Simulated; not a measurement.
# Zn2GaCuSe4, PBE with spin-orbit coupling: a self-consistent calculation at fixed positions

Program: an electronic-structure code (development build), plane waves with its own PAW datasets. The cell is a known structure type with other elements put in, then strained and with its atoms displaced. It was generated, and needn't be a real material.

## Input

Lengths are in Å, energies in eV and positions fractional. Keys for the starting density, mixing and convergence are left out.

```yaml
crystal:
  lattice:
    - [0.013868, 5.51674, 0.008663]
    - [5.484458, 0.013868, -0.033729]
    - [2.782458, 2.756753, -5.434627]
  atoms:
    - { symbol: Zn, position: [0.754571, 0.244917, 0.495062] }
    - { symbol: Zn, position: [0.254824, 0.761105, 0.482199] }
    - { symbol: Ga, position: [0.0137, 0.002698, 0.988511] }
    - { symbol: Cu, position: [0.497443, 0.491908, 0.007946], spin: 1, spin_axis: [0.41535, 0.41152, -0.81126] }
    - { symbol: Se, position: [0.626531, 0.612277, 0.253071] }
    - { symbol: Se, position: [0.381729, 0.867895, 0.753705] }
    - { symbol: Se, position: [0.126547, 0.121289, 0.258459] }
    - { symbol: Se, position: [0.883565, 0.365927, 0.756596] }
kpoints:
  mp_grid: { grid: [4, 4, 4], shift: [0.0, 0.0, 0.0] }
magnetization:
  noncollinear: true
  spin_orbit: true
scf:
  occupations: { method: gaussian, width: 0.0124 }
hamiltonian:
  pseudopotentials: { kind: paw_fr }
  xc: pbe
basis:
  ecutwfc: 420
```

## Result

- Free energy: -38927.7613 eV per cell, -4865.9702 eV per atom (its zero depends on the PAW datasets)
- Energy extrapolated to zero smearing: -38927.7613 eV per cell
- Valence electrons: 120
- k-points at the start of the run: 64
- Spin: spinor wavefunctions, with every site's spin moment under 0.01 μB

Electrons near each atom are the smooth valence density's integral over a sphere (radii in Å: Zn 1.40, Ga 1.40, Cu 1.40, Se 1.40). The spheres may overlap, only waves up to 11 Å⁻¹ are summed, and the values aren't ionic charges.

| Atom | Electrons |
|---|---|
| Zn 1 | 11.61 |
| Zn 2 | 11.60 |
| Ga 3 | 12.30 |
| Cu 4 | 18.80 |
| Se 5 | 15.27 |
| Se 6 | 15.27 |
| Se 7 | 15.34 |
| Se 8 | 15.27 |

Long-wave Fourier components of the smooth valence density, as its integral over the cell times exp(-iG·r), in electrons:

| h k l | d, Å | Re | Im |
|---|---|---|---|
| 0 0 1 | 5.422 | 7.55 | -1.53 |
| 1 0 0 | 4.923 | -5.99 | -1.33 |
| 0 1 1 | 4.918 | -7.20 | 1.39 |
| 1 0 1 | 4.911 | -6.83 | 1.00 |
| 0 1 0 | 4.870 | -5.36 | -1.76 |
| 1 1 1 | 3.899 | 7.28 | -1.36 |
| 1 -1 0 | 3.880 | 7.32 | -0.12 |
| 1 1 2 | 3.175 | 43.6 | 46.6 |
| 1 -1 -1 | 3.171 | 43.5 | 42.6 |
| 1 1 0 | 3.156 | 42.4 | -45.8 |
| 1 -1 1 | 3.139 | 36.1 | -44.8 |
| 0 1 2 | 3.035 | -5.02 | 2.58 |
| 1 0 -1 | 3.028 | -5.23 | -2.16 |
| 1 0 2 | 3.019 | -4.01 | 2.81 |

This state isn't known to be the ground state.
